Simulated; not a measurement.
# Al2V4O8, PBE: a self-consistent calculation at fixed positions

Program: an electronic-structure code (development build), plane waves with its own PAW datasets. The cell is a slab in vacuum. It was generated, and needn't be a real material.

## Input

Lengths are in Å, energies in eV and positions fractional. Keys for the starting density, mixing and convergence are left out.

```yaml
crystal:
  lattice:
    - [5.806073, 0.0, 0.0]
    - [-3.228326, -5.175426, 0.0]
    - [0.0, 0.0, 17.326767]
  atoms:
    - { symbol: Al, position: [0.015209, 0.983067, 0.01342] }
    - { symbol: Al, position: [0.348973, 0.645458, 0.081615] }
    - { symbol: V, position: [0.851126, 0.642669, 0.185089] }
    - { symbol: V, position: [0.330264, 0.143674, 0.185972] }
    - { symbol: V, position: [0.848571, 0.170301, 0.188826] }
    - { symbol: V, position: [0.686104, 0.316171, 0.046522] }
    - { symbol: O, position: [0.520371, 0.969569, 0.111185] }
    - { symbol: O, position: [0.657378, 0.801412, 0.239736] }
    - { symbol: O, position: [0.505737, 0.481157, 0.118261] }
    - { symbol: O, position: [0.033113, 0.991846, 0.109249] }
    - { symbol: O, position: [0.027719, 0.496384, 0.119518] }
    - { symbol: O, position: [0.153171, 0.306647, 0.247441] }
    - { symbol: O, position: [0.662992, 0.318832, 0.246523] }
    - { symbol: O, position: [0.141815, 0.808187, 0.250911] }
kpoints:
  mp_grid: { grid: [4, 4, 1], shift: [0.0, 0.5, 0.0] }
magnetization:
  spin_polarized: false
scf:
  occupations: { method: fermi_dirac }
  lower_state_search: "off"
hamiltonian:
  pseudopotentials: { kind: paw }
  xc: pbe
basis:
  ecutwfc: 420
```

## Result

- Free energy: -17264.3556 eV per cell, -1233.1683 eV per atom (its zero depends on the PAW datasets)
- Energy extrapolated to zero smearing: -17264.0733 eV per cell
- Valence electrons: 106
- k-points at the start of the run: 8
- Spin: not polarised

Electrons near each atom are the smooth valence density's integral over a sphere (radii in Å: Al 1.40, V 1.40, O 0.95). The spheres may overlap, only waves up to 11 Å⁻¹ are summed, and the values aren't ionic charges.

| Atom | Electrons |
|---|---|
| Al 1 | 2.65 |
| Al 2 | 3.69 |
| V 3 | 12.88 |
| V 4 | 12.59 |
| V 5 | 12.74 |
| V 6 | 11.91 |
| O 7 | 5.74 |
| O 8 | 5.45 |
| O 9 | 5.75 |
| O 10 | 5.80 |
| O 11 | 5.82 |
| O 12 | 5.54 |
| O 13 | 5.63 |
| O 14 | 5.53 |

Long-wave Fourier components of the smooth valence density, as the integral over the cell of the density times exp(-iG·r), in electrons:

| h k l | d, Å | Re | Im |
|---|---|---|---|
| 0 0 1 | 17.327 | 50.6 | -80.1 |
| 0 0 2 | 8.663 | -31.9 | -58.9 |
| 0 0 3 | 5.776 | -35.8 | 5.09 |
| 1 -1 0 | 5.197 | -3.07 | -17.1 |
| 0 1 0 | 5.175 | 0.82 | -17.0 |
| 1 -1 1 | 4.978 | -15.6 | -10.7 |
| 1 -1 -1 | 4.978 | 6.70 | -9.57 |
| 0 1 1 | 4.959 | -11.5 | -13.1 |
| 0 1 -1 | 4.959 | 9.10 | -8.86 |
| 1 0 0 | 4.926 | 4.31 | 15.5 |
| 1 0 1 | 4.738 | 8.32 | 4.73 |
| 1 0 -1 | 4.738 | -9.86 | 16.2 |
| 1 -1 2 | 4.457 | -16.2 | 3.07 |
| 1 -1 -2 | 4.457 | 3.17 | -0.55 |

This state isn't known to be the ground state.
